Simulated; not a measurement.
# Ga6H6Ge6Ca6, PBE: a self-consistent calculation at fixed positions

Program: an electronic-structure code (development build), plane waves with its own PAW datasets. The cell is a slab in vacuum. It was generated, and needn't be a real material.

## Input

Lengths are in Å, energies in eV and positions fractional. Keys for the starting density, mixing and convergence are left out.

```yaml
crystal:
  lattice:
    - [3.971693, 0.0, 0.0]
    - [2.083477, -3.512353, 0.0]
    - [0.0, 0.0, 44.24362679]
  atoms:
    - { symbol: Ga, position: [0.68809, 0.695654, 0.21008911] }
    - { symbol: Ga, position: [0.72268, 0.638232, 0.32092055] }
    - { symbol: Ga, position: [0.809122, 0.73956, 0.42994303] }
    - { symbol: Ga, position: [0.82061, 0.659642, 0.54400124] }
    - { symbol: Ga, position: [0.975207, 0.640868, 0.64745188] }
    - { symbol: Ga, position: [0.062247, 0.565793, 0.76087732] }
    - { symbol: H, position: [0.645508, 0.657409, 0.25143891] }
    - { symbol: H, position: [0.743487, 0.670081, 0.35680975] }
    - { symbol: H, position: [0.801905, 0.65843, 0.47058621] }
    - { symbol: H, position: [0.884109, 0.650415, 0.58347735] }
    - { symbol: H, position: [0.900968, 0.618648, 0.68454827] }
    - { symbol: H, position: [0.086903, 0.597654, 0.79509797] }
    - { symbol: Ge, position: [0.398135, 0.304751, 0.19211807] }
    - { symbol: Ge, position: [0.411158, 0.27867, 0.30540309] }
    - { symbol: Ge, position: [0.511929, 0.360618, 0.41550238] }
    - { symbol: Ge, position: [0.497514, 0.313506, 0.52275876] }
    - { symbol: Ge, position: [0.640994, 0.331806, 0.63260822] }
    - { symbol: Ge, position: [0.65698, 0.260792, 0.74104808] }
    - { symbol: Ca, position: [0.044316, 0.017254, 0.25475867] }
    - { symbol: Ca, position: [0.100234, 0.993207, 0.36483243] }
    - { symbol: Ca, position: [0.167254, 0.004677, 0.4770598] }
    - { symbol: Ca, position: [0.265629, 0.966981, 0.58483407] }
    - { symbol: Ca, position: [0.228117, 0.987958, 0.69777535] }
    - { symbol: Ca, position: [0.447603, 0.934534, 0.80788194] }
kpoints:
  mp_grid: { grid: [5, 5, 1], shift: [0.0, 0.5, 0.0] }
magnetization:
  spin_polarized: false
scf:
  occupations: { method: fermi_dirac }
  lower_state_search: "off"
hamiltonian:
  pseudopotentials: { kind: paw }
  xc: pbe
efield:
  axis: 3
  dipole_correction: true
basis:
  ecutwfc: 420
```

## Result

- Free energy: -59469.6620 eV per cell, -2477.9026 eV per atom (its zero depends on the PAW datasets)
- Energy extrapolated to zero smearing: -59469.5622 eV per cell
- Valence electrons: 228
- k-points at the start of the run: 13
- Spin: not polarised

Electrons near each atom are the smooth valence density's integral over a sphere (radii in Å: Ga 1.40, H 0.66, Ge 1.40, Ca 1.40). The spheres may overlap, only waves up to 11 Å⁻¹ are summed, and the values aren't ionic charges.

| Atom | Electrons |
|---|---|
| Ga 1 | 12.28 |
| Ga 2 | 12.47 |
| Ga 3 | 12.35 |
| Ga 4 | 12.32 |
| Ga 5 | 12.37 |
| Ga 6 | 12.50 |
| H 7 | 0.67 |
| H 8 | 0.71 |
| H 9 | 0.67 |
| H 10 | 0.68 |
| H 11 | 0.69 |
| H 12 | 0.74 |
| Ge 13 | 12.91 |
| Ge 14 | 13.12 |
| Ge 15 | 13.17 |
| Ge 16 | 13.07 |
| Ge 17 | 13.17 |
| Ge 18 | 13.18 |
| Ca 19 | 8.52 |
| Ca 20 | 8.47 |
| Ca 21 | 8.50 |
| Ca 22 | 8.58 |
| Ca 23 | 8.51 |
| Ca 24 | 8.38 |

Long-wave Fourier components of the smooth valence density, as the integral over the cell of the density times exp(-iG·r), in electrons:

| h k l | d, Å | Re | Im |
|---|---|---|---|
| 0 0 1 | 44.244 | -96.9 | -4.58 |
| 0 0 2 | 22.122 | -46.0 | -5.80 |
| 0 0 3 | 14.748 | 2.21 | 1.34 |
| 0 0 4 | 11.061 | 24.3 | 5.54 |
| 0 0 5 | 8.849 | 20.9 | 8.45 |
| 0 0 6 | 7.374 | -3.00 | -1.37 |
| 0 0 7 | 6.321 | -17.0 | -19.1 |
| 0 0 8 | 5.530 | -19.9 | -17.4 |
| 0 0 9 | 4.916 | 21.8 | 67.1 |
| 0 0 10 | 4.424 | 0.49 | -40.2 |
| 0 0 11 | 4.022 | 8.36 | -9.32 |
| 0 0 12 | 3.687 | -0.66 | 6.96 |
| 0 1 0 | 3.512 | -19.0 | -4.32 |
| 0 1 1 | 3.501 | 8.17 | -1.53 |

This state isn't known to be the ground state.
